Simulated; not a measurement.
# O8Cr2Nd2, r2SCAN: a self-consistent calculation at fixed positions

Program: an electronic-structure code (development build), plane waves with its own PAW datasets. The cell matches entry 1532137 of the Crystallography Open Database, at 1.014 times its volume per atom.

## Input

Lengths are in Å, energies in eV and positions fractional. Keys for the starting density, mixing and convergence are left out.

```yaml
crystal:
  lattice:
    - [-3.650214, 3.650214, 3.194063]
    - [3.650214, -3.650214, 3.194063]
    - [3.650214, 3.650214, -3.194063]
  atoms:
    - { symbol: O, position: [0.63, 0.202, 0.428] }
    - { symbol: O, position: [0.202, 0.274, 0.572] }
    - { symbol: O, position: [0.274, 0.202, 0.072] }
    - { symbol: O, position: [0.202, 0.63, 0.928] }
    - { symbol: O, position: [0.37, 0.798, 0.572] }
    - { symbol: O, position: [0.798, 0.37, 0.072] }
    - { symbol: O, position: [0.726, 0.798, 0.928] }
    - { symbol: O, position: [0.798, 0.726, 0.428] }
    - { symbol: Cr, position: [0.625, 0.375, 0.25] }
    - { symbol: Cr, position: [0.375, 0.625, 0.75] }
    - { symbol: Nd, position: [0.875, 0.125, 0.75] }
    - { symbol: Nd, position: [0.125, 0.875, 0.25] }
kpoints:
  mp_grid: { grid: [4, 4, 4], shift: [0.5, 0.5, 0.5] }
magnetization:
  spin_polarized: false
scf:
  occupations: { method: gaussian, width: 0.2009 }
  lower_state_search: standard
hamiltonian:
  pseudopotentials: { kind: paw }
  xc: r2scan
basis:
  ecutwfc: 500
```

## Result

- Free energy: -26010.9547 eV per cell, -2167.5796 eV per atom (its zero depends on the PAW datasets)
- Energy extrapolated to zero smearing: -26010.6778 eV per cell
- Valence electrons: 104
- k-points at the start of the run: 32 (the crystal's symmetry wasn't imposed)
- Spin: not polarised

Electrons near each atom are the smooth valence density's integral over a sphere (radii in Å: O 0.95, Cr 1.40, Nd 1.40). The spheres may overlap, only waves up to 11 Å⁻¹ are summed, and the values aren't ionic charges.

| Atom | Electrons |
|---|---|
| O 1 | 5.74 |
| O 2 | 5.74 |
| O 3 | 5.74 |
| O 4 | 5.74 |
| O 5 | 5.74 |
| O 6 | 5.74 |
| O 7 | 5.74 |
| O 8 | 5.74 |
| Cr 9 | 15.99 |
| Cr 10 | 15.99 |
| Nd 11 | 11.47 |
| Nd 12 | 11.47 |

Long-wave Fourier components of the smooth valence density, as its integral over the cell times exp(-iG·r), in electrons:

| h k l | d, Å | Re | Im |
|---|---|---|---|
| 0 1 0 | 4.808 | -4.87 | 0.00 |
| 0 1 -1 | 4.808 | 4.87 | 0.00 |
| 1 0 0 | 4.808 | -4.87 | 0.00 |
| 1 0 -1 | 4.808 | -4.87 | 0.00 |
| 1 -1 1 | 3.650 | -44.0 | 0.00 |
| 1 -1 -1 | 3.650 | 44.0 | 0.00 |
| 0 1 1 | 2.907 | -14.4 | 0.00 |
| 0 1 -2 | 2.907 | 14.4 | 0.01 |
| 1 0 1 | 2.907 | 14.4 | -0.01 |
| 1 0 -2 | 2.907 | 14.4 | 0.00 |
| 1 -2 0 | 2.907 | 14.4 | 0.00 |
| 1 -2 1 | 2.907 | 14.4 | -0.01 |
| 2 -1 0 | 2.907 | 14.4 | -0.01 |
| 2 -1 -1 | 2.907 | -14.4 | 0.00 |

This state isn't known to be the ground state.
